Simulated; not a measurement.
# W, PBE: a self-consistent calculation at fixed positions

Program: an electronic-structure code (development build), plane waves with its own PAW datasets. The system is an isolated atom, molecule or cluster in a periodic box.

## Input

Lengths are in Å, energies in eV and positions fractional. Keys for the starting density, mixing and convergence are left out.

```yaml
crystal:
  lattice:
    - [10.358897, 0.0, 0.0]
    - [0.0, 10.358897, 0.0]
    - [0.0, 0.0, 10.358897]
  atoms:
    - { symbol: W, position: [0.5, 0.5, 0.5], spin: 4.0 }
kpoints:
  mp_grid: { grid: [1, 1, 1], shift: [0.0, 0.0, 0.0] }
magnetization:
  spin_polarized: true
scf:
  occupations: { method: fermi_dirac, width: 0.0124 }
hamiltonian:
  pseudopotentials: { kind: paw }
  xc: pbe
basis:
  ecutwfc: 420
```

## Result

- Free energy: -10376.4313 eV per cell, -10376.4313 eV per atom (its zero depends on the PAW datasets)
- Energy extrapolated to zero smearing: -10376.4313 eV per cell
- Valence electrons: 14
- k-points at the start of the run: 1
- Spin: collinear
- Total spin moment of the cell: about 6.0 μB

Electrons near each atom are the smooth valence density's integral over a sphere (radii in Å: W 1.40). The spheres may overlap, only waves up to 11 Å⁻¹ are summed, and the values aren't ionic charges. The spin moments are the program's own, from other spheres that don't overlap.

| Atom | Electrons | Spin moment, μB |
|---|---|---|
| W 1 | 12.05 | 6.00 |

Long-wave Fourier components of the smooth valence density, as its integral over the cell times exp(-iG·r), in electrons:

| h k l | d, Å | Re | Im |
|---|---|---|---|
| 0 0 1 | 10.359 | -13.1 | 0.00 |
| 0 1 0 | 10.359 | -13.1 | 0.00 |
| 1 0 0 | 10.359 | -13.1 | 0.00 |
| 0 1 1 | 7.325 | 12.4 | 0.00 |
| 0 1 -1 | 7.325 | 12.4 | 0.00 |
| 1 0 1 | 7.325 | 12.4 | 0.00 |
| 1 0 -1 | 7.325 | 12.4 | 0.00 |
| 1 1 0 | 7.325 | 12.4 | 0.00 |
| 1 -1 0 | 7.325 | 12.4 | 0.00 |
| 1 1 1 | 5.981 | -11.7 | 0.00 |
| 1 1 -1 | 5.981 | -11.7 | 0.00 |
| 1 -1 1 | 5.981 | -11.7 | 0.00 |
| 1 -1 -1 | 5.981 | -11.7 | 0.00 |
| 0 0 2 | 5.179 | 11.0 | 0.00 |

This state isn't known to be the ground state.
